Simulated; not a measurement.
# CeZn2, PBE: a self-consistent calculation at fixed positions

Program: an electronic-structure code (development build), plane waves with its own PAW datasets. The cell is a known structure type with other elements put in, then strained and with its atoms displaced. It was generated, and needn't be a real material.

## Input

Lengths are in Å, energies in eV and positions fractional. Keys for the starting density, mixing and convergence are left out.

```yaml
crystal:
  lattice:
    - [4.554664, -0.016353, 0.024595]
    - [-2.291494, 3.793144, 0.019213]
    - [0.017618, 0.026063, 3.181397]
  atoms:
    - { symbol: Ce, position: [0.962896, 0.954616, 0.958723] }
    - { symbol: Zn, position: [0.357159, 0.647336, 0.573102] }
    - { symbol: Zn, position: [0.683376, 0.29958, 0.473225] }
kpoints:
  mp_grid: { grid: [5, 5, 6], shift: [0.0, 0.5, 0.0] }
magnetization:
  spin_polarized: false
scf:
  occupations: { method: fermi_dirac }
  lower_state_search: "off"
hamiltonian:
  pseudopotentials: { kind: paw }
  xc: pbe
basis:
  ecutwfc: 420
```

## Result

- Free energy: -13213.9724 eV per cell, -4404.6575 eV per atom (its zero depends on the PAW datasets)
- Energy extrapolated to zero smearing: -13213.8854 eV per cell
- Valence electrons: 36
- k-points at the start of the run: 76
- Spin: not polarised

Electrons near each atom are the smooth valence density's integral over a sphere (radii in Å: Ce 1.40, Zn 1.40). The spheres may overlap, only waves up to 11 Å⁻¹ are summed, and the values aren't ionic charges.

| Atom | Electrons |
|---|---|
| Ce 1 | 9.53 |
| Zn 2 | 11.56 |
| Zn 3 | 11.52 |

Long-wave Fourier components of the smooth valence density, as the integral over the cell of the density times exp(-iG·r), in electrons:

| h k l | d, Å | Re | Im |
|---|---|---|---|
| 1 -1 0 | 3.915 | -2.92 | 2.58 |
| 1 0 0 | 3.890 | -3.47 | 2.83 |
| 0 1 0 | 3.784 | -2.48 | 0.36 |
| 0 0 1 | 3.181 | -11.6 | 3.73 |
| 1 0 1 | 2.484 | 13.6 | -1.67 |
| 1 -1 1 | 2.470 | 6.03 | -0.85 |
| 1 -1 -1 | 2.468 | 14.0 | -2.61 |
| 0 1 1 | 2.455 | 4.94 | 1.58 |
| 1 0 -1 | 2.441 | 6.31 | -0.05 |
| 0 1 -1 | 2.415 | 12.8 | 3.27 |
| 2 -1 0 | 2.277 | 15.1 | -5.29 |
| 1 -2 0 | 2.214 | 14.3 | -6.81 |
| 1 1 0 | 2.200 | 15.5 | 1.62 |
| 2 -2 0 | 1.958 | -3.35 | 3.02 |

This state isn't known to be the ground state. Spin polarisation was switched off, and a magnetic state may lie much lower.
